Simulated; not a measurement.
# Sc4Te4, PBE: a self-consistent calculation at fixed positions

Program: an electronic-structure code (development build), plane waves with its own PAW datasets. The cell is strained, with displaced atoms. It was generated, and needn't be a real material.

## Input

Lengths are in Å, energies in eV and positions fractional. Keys for the starting density, mixing and convergence are left out.

```yaml
crystal:
  lattice:
    - [5.777071, 3.529776, -0.01635]
    - [-1.898252, 3.48225, 0.028954]
    - [3.80065, 0.057021, 6.591424]
  atoms:
    - { symbol: Sc, position: [0.017493, 0.06088, 0.012707] }
    - { symbol: Sc, position: [0.476271, 0.477101, 0.041255] }
    - { symbol: Sc, position: [0.253698, 0.770085, 0.515862] }
    - { symbol: Sc, position: [0.750387, 0.279843, 0.495354] }
    - { symbol: Te, position: [0.043053, 0.645919, 0.300714] }
    - { symbol: Te, position: [0.516942, 0.108164, 0.260669] }
    - { symbol: Te, position: [0.437592, 0.886311, 0.749086] }
    - { symbol: Te, position: [0.950064, 0.388322, 0.775118] }
kpoints:
  mp_grid: { grid: [3, 5, 3], shift: [0.5, 0.0, 0.0] }
magnetization:
  spin_polarized: false
scf:
  occupations: { method: fermi_dirac }
  lower_state_search: "off"
hamiltonian:
  pseudopotentials: { kind: paw }
  xc: pbe
basis:
  ecutwfc: 420
```

## Result

- Free energy: -36469.7685 eV per cell, -4558.7211 eV per atom (its zero depends on the PAW datasets)
- Energy extrapolated to zero smearing: -36469.6775 eV per cell
- Valence electrons: 108
- k-points at the start of the run: 23
- Spin: not polarised

Electrons near each atom are the smooth valence density's integral over a sphere (radii in Å: Sc 1.40, Te 1.40). The spheres may overlap, only waves up to 11 Å⁻¹ are summed, and the values aren't ionic charges.

| Atom | Electrons |
|---|---|
| Sc 1 | 9.77 |
| Sc 2 | 9.85 |
| Sc 3 | 10.01 |
| Sc 4 | 9.77 |
| Te 5 | 14.49 |
| Te 6 | 14.47 |
| Te 7 | 14.44 |
| Te 8 | 14.37 |

Long-wave Fourier components of the smooth valence density, as its integral over the cell times exp(-iG·r), in electrons:

| h k l | d, Å | Re | Im |
|---|---|---|---|
| 0 0 1 | 6.614 | -3.54 | -1.97 |
| 1 0 0 | 6.034 | -0.21 | -5.69 |
| 1 0 1 | 6.008 | -0.79 | 2.24 |
| 0 1 0 | 3.810 | 0.88 | -1.87 |
| 0 1 -1 | 3.779 | 0.62 | -6.80 |
| 1 0 -1 | 3.702 | -0.33 | -2.82 |
| 1 0 2 | 3.684 | 1.19 | 11.3 |
| 1 1 0 | 3.494 | 5.51 | -4.94 |
| 2 0 1 | 3.381 | 4.86 | -2.90 |
| 1 -1 1 | 3.346 | 10.5 | 1.29 |
| 0 0 2 | 3.307 | -12.1 | 5.11 |
| 1 1 1 | 3.102 | 32.2 | -4.31 |
| 1 1 -1 | 3.076 | -32.6 | -2.79 |
| 2 0 0 | 3.017 | 31.2 | 6.24 |

This state isn't known to be the ground state.
